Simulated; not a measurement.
# Ag4Er2In2, PBE: a self-consistent calculation at fixed positions

Program: an electronic-structure code (development build), plane waves with its own PAW datasets. The cell matches entry 1509792 of the Crystallography Open Database, at 1.047 times its volume per atom.

## Input

Lengths are in Å, energies in eV and positions fractional. Keys for the starting density, mixing and convergence are left out.

```yaml
crystal:
  lattice:
    - [3.49408554, 3.49408554, 6.98817108]
    - [-3.49408554, 3.49408554, 0.0]
    - [3.49408554, 3.49408554, 0.0]
  atoms:
    - { symbol: Ag, position: [0.25, 0.0, 0.25] }
    - { symbol: Ag, position: [0.75, 0.5, 0.25] }
    - { symbol: Ag, position: [0.25, 0.5, 0.75] }
    - { symbol: Ag, position: [0.75, 0.0, 0.75] }
    - { symbol: Er, position: [0.0, 0.0, 0.0] }
    - { symbol: Er, position: [0.5, 0.5, 0.0] }
    - { symbol: In, position: [0.0, 0.5, 0.5] }
    - { symbol: In, position: [0.5, 0.0, 0.5] }
kpoints:
  mp_grid: { grid: [3, 4, 5], shift: [0.5, 0.5, 0.0] }
magnetization:
  spin_polarized: true
scf:
  occupations: { method: fermi_dirac }
hamiltonian:
  pseudopotentials: { kind: paw }
  xc: pbe
basis:
  ecutwfc: 420
```

## Result

- Free energy: -65735.2569 eV per cell, -8216.9071 eV per atom (its zero depends on the PAW datasets)
- Energy extrapolated to zero smearing: -65735.0798 eV per cell
- Valence electrons: 146
- k-points at the start of the run: 30 (the crystal's symmetry wasn't imposed)
- Spin: collinear
- Total spin moment of the cell: about 5.1 μB

Electrons near each atom are the smooth valence density's integral over a sphere (radii in Å: Ag 1.40, Er 1.40, In 1.40). The spheres may overlap, only waves up to 11 Å⁻¹ are summed, and the values aren't ionic charges. The spin moments are the program's own, from other spheres that don't overlap.

| Atom | Electrons | Spin moment, μB |
|---|---|---|
| Ag 1 | 18.10 | 0.00 |
| Ag 2 | 18.10 | 0.00 |
| Ag 3 | 18.10 | 0.00 |
| Ag 4 | 18.10 | 0.00 |
| Er 5 | 19.93 | 2.55 |
| Er 6 | 19.93 | 2.55 |
| In 7 | 11.47 | 0.00 |
| In 8 | 11.47 | 0.00 |

Long-wave Fourier components of the smooth valence density, as its integral over the cell times exp(-iG·r), in electrons:

| h k l | d, Å | Re | Im |
|---|---|---|---|
| 1 1 0 | 4.035 | 15.1 | 0.00 |
| 1 -1 0 | 4.035 | 15.1 | 0.00 |
| 2 0 1 | 4.035 | 15.1 | 0.00 |
| 0 0 1 | 4.035 | 15.1 | 0.00 |
| 1 1 1 | 3.494 | -7.07 | 0.00 |
| 2 0 0 | 3.494 | -7.04 | 0.00 |
| 1 -1 1 | 3.494 | -7.07 | 0.00 |
| 0 2 0 | 2.471 | 80.1 | 0.00 |
| 3 1 1 | 2.471 | 80.1 | 0.00 |
| 1 -1 -1 | 2.471 | 80.1 | 0.00 |
| 3 -1 1 | 2.471 | 80.1 | 0.00 |
| 1 1 -1 | 2.471 | 80.1 | 0.00 |
| 2 0 2 | 2.471 | 80.1 | 0.00 |
| 0 2 1 | 2.107 | 11.5 | 0.00 |

This state isn't known to be the ground state. An open f shell has many self-consistent states, and a run often ends in a higher one.
